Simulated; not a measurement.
# IrCs2F5, a composed functional: a self-consistent calculation at fixed positions

Program: an electronic-structure code (development build), plane waves with its own PAW datasets. The cell is a crystal's, with a point defect. It was generated, and needn't be a real material.

## Input

Lengths are in Å, energies in eV and positions fractional. Keys for the starting density, mixing and convergence are left out.

```yaml
crystal:
  lattice:
    - [6.379689, -0.001067, -0.017391]
    - [-3.190768, 5.468291, 0.038933]
    - [-0.013953, 0.028015, 5.108007]
  atoms:
    - { symbol: Ir, position: [0.995129, 0.002365, 0.454596] }
    - { symbol: Cs, position: [0.664327, 0.317, 0.218603] }
    - { symbol: Cs, position: [0.331892, 0.683919, 0.772738] }
    - { symbol: F, position: [0.15045, 0.289451, 0.289682] }
    - { symbol: F, position: [0.70492, 0.863225, 0.288105] }
    - { symbol: F, position: [0.138208, 0.858277, 0.266185] }
    - { symbol: F, position: [0.3071, 0.165498, 0.722001] }
    - { symbol: F, position: [0.846332, 0.129321, 0.725346] }
kpoints:
  mp_grid: { grid: [3, 4, 4], shift: [0.0, 0.5, 0.5] }
magnetization:
  spin_polarized: false
scf:
  occupations: { method: fermi_dirac }
  lower_state_search: "off"
hamiltonian:
  pseudopotentials: { kind: paw }
  xc: { exchange: r2scan, correlation: pbe }
basis:
  ecutwfc: 500
```

## Result

- Free energy: -27368.3952 eV per cell, -3421.0494 eV per atom (its zero depends on the PAW datasets)
- Energy extrapolated to zero smearing: -27368.3945 eV per cell
- Valence electrons: 70
- k-points at the start of the run: 24
- Spin: not polarised

Electrons near each atom are the smooth valence density's integral over a sphere (radii in Å: Ir 1.40, Cs 1.40, F 0.96). The spheres may overlap, only waves up to 11 Å⁻¹ are summed, and the values aren't ionic charges.

| Atom | Electrons |
|---|---|
| Ir 1 | 16.84 |
| Cs 2 | 6.69 |
| Cs 3 | 6.69 |
| F 4 | 6.86 |
| F 5 | 6.85 |
| F 6 | 6.82 |
| F 7 | 6.71 |
| F 8 | 6.73 |

Long-wave Fourier components of the smooth valence density, as its integral over the cell times exp(-iG·r), in electrons:

| h k l | d, Å | Re | Im |
|---|---|---|---|
| 1 -1 0 | 5.511 | 16.2 | 6.02 |
| 1 0 0 | 5.510 | 15.6 | -4.61 |
| 0 1 0 | 5.468 | 24.0 | -7.16 |
| 0 0 1 | 5.108 | -17.0 | -9.95 |
| 1 -1 -1 | 3.765 | -9.51 | 4.16 |
| 0 1 1 | 3.753 | -8.57 | -0.70 |
| 1 0 1 | 3.747 | -8.35 | -7.20 |
| 1 0 -1 | 3.744 | -17.4 | 8.03 |
| 1 -1 1 | 3.727 | -18.5 | -9.25 |
| 0 1 -1 | 3.712 | -19.3 | 3.63 |
| 2 -1 0 | 3.190 | 1.47 | -0.23 |
| 1 -2 0 | 3.165 | 13.2 | 5.12 |
| 1 1 0 | 3.164 | 12.3 | 0.54 |
| 2 -2 0 | 2.756 | -6.43 | 5.44 |

This state isn't known to be the ground state.
